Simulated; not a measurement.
# Rb2TeI6, a composed functional: a self-consistent calculation at fixed positions

Program: an electronic-structure code (development build), plane waves with its own PAW datasets. The cell is a known structure type with other elements put in, then strained and with its atoms displaced. It was generated, and needn't be a real material.

## Input

Lengths are in Å, energies in eV and positions fractional. Keys for the starting density, mixing and convergence are left out.

```yaml
crystal:
  lattice:
    - [0.098601, 5.662749, 5.901539]
    - [5.856085, 0.089868, 5.910272]
    - [5.887419, 5.702816, 0.058534]
  atoms:
    - { symbol: Rb, position: [0.234716, 0.259283, 0.245649] }
    - { symbol: Rb, position: [0.747586, 0.745323, 0.765223] }
    - { symbol: Te, position: [0.000193, 0.00557, 0.000645] }
    - { symbol: I, position: [0.763234, 0.236792, 0.244033] }
    - { symbol: I, position: [0.240937, 0.75394, 0.247408] }
    - { symbol: I, position: [0.23807, 0.763089, 0.763136] }
    - { symbol: I, position: [0.760031, 0.23459, 0.755813] }
    - { symbol: I, position: [0.2499, 0.228467, 0.75539] }
    - { symbol: I, position: [0.760779, 0.753891, 0.250163] }
kpoints:
  mp_grid: { grid: [3, 3, 3], shift: [0.0, 0.5, 0.5] }
magnetization:
  spin_polarized: false
scf:
  occupations: { method: methfessel_paxton, width: 0.0676 }
  lower_state_search: "off"
hamiltonian:
  pseudopotentials: { kind: paw }
  xc: { exchange: rpw86, correlation: lyp }
basis:
  ecutwfc: 420
```

## Result

- Free energy: -59008.7321 eV per cell, -6556.5258 eV per atom (its zero depends on the PAW datasets)
- Energy extrapolated to zero smearing: -59008.7321 eV per cell
- Valence electrons: 136
- k-points at the start of the run: 14
- Spin: not polarised

Electrons near each atom are the smooth valence density's integral over a sphere (radii in Å: Rb 1.40, Te 1.40, I 1.40). The spheres may overlap, only waves up to 11 Å⁻¹ are summed, and the values aren't ionic charges.

| Atom | Electrons |
|---|---|
| Rb 1 | 7.40 |
| Rb 2 | 7.40 |
| Te 3 | 14.11 |
| I 4 | 15.12 |
| I 5 | 15.13 |
| I 6 | 15.12 |
| I 7 | 15.13 |
| I 8 | 15.11 |
| I 9 | 15.10 |

Long-wave Fourier components of the smooth valence density, as its integral over the cell times exp(-iG·r), in electrons:

| h k l | d, Å | Re | Im |
|---|---|---|---|
| 1 1 1 | 6.765 | 18.7 | -0.54 |
| 0 0 1 | 6.676 | 17.9 | -0.17 |
| 0 1 0 | 6.624 | 19.9 | -0.21 |
| 1 0 0 | 6.613 | 19.6 | -0.03 |
| 1 1 0 | 5.876 | 28.8 | -0.84 |
| 0 1 1 | 5.821 | 28.8 | 2.64 |
| 1 0 1 | 5.637 | 28.4 | -2.22 |
| 1 2 1 | 4.159 | -1.95 | -0.32 |
| 1 0 -1 | 4.112 | -2.39 | 1.18 |
| 1 1 2 | 4.096 | -2.55 | -0.24 |
| 2 1 1 | 4.085 | -2.38 | -0.30 |
| 0 1 -1 | 4.051 | -2.40 | -2.54 |
| 1 -1 0 | 4.004 | -2.29 | 0.04 |
| 2 2 1 | 3.554 | 8.33 | -0.92 |

This state isn't known to be the ground state.
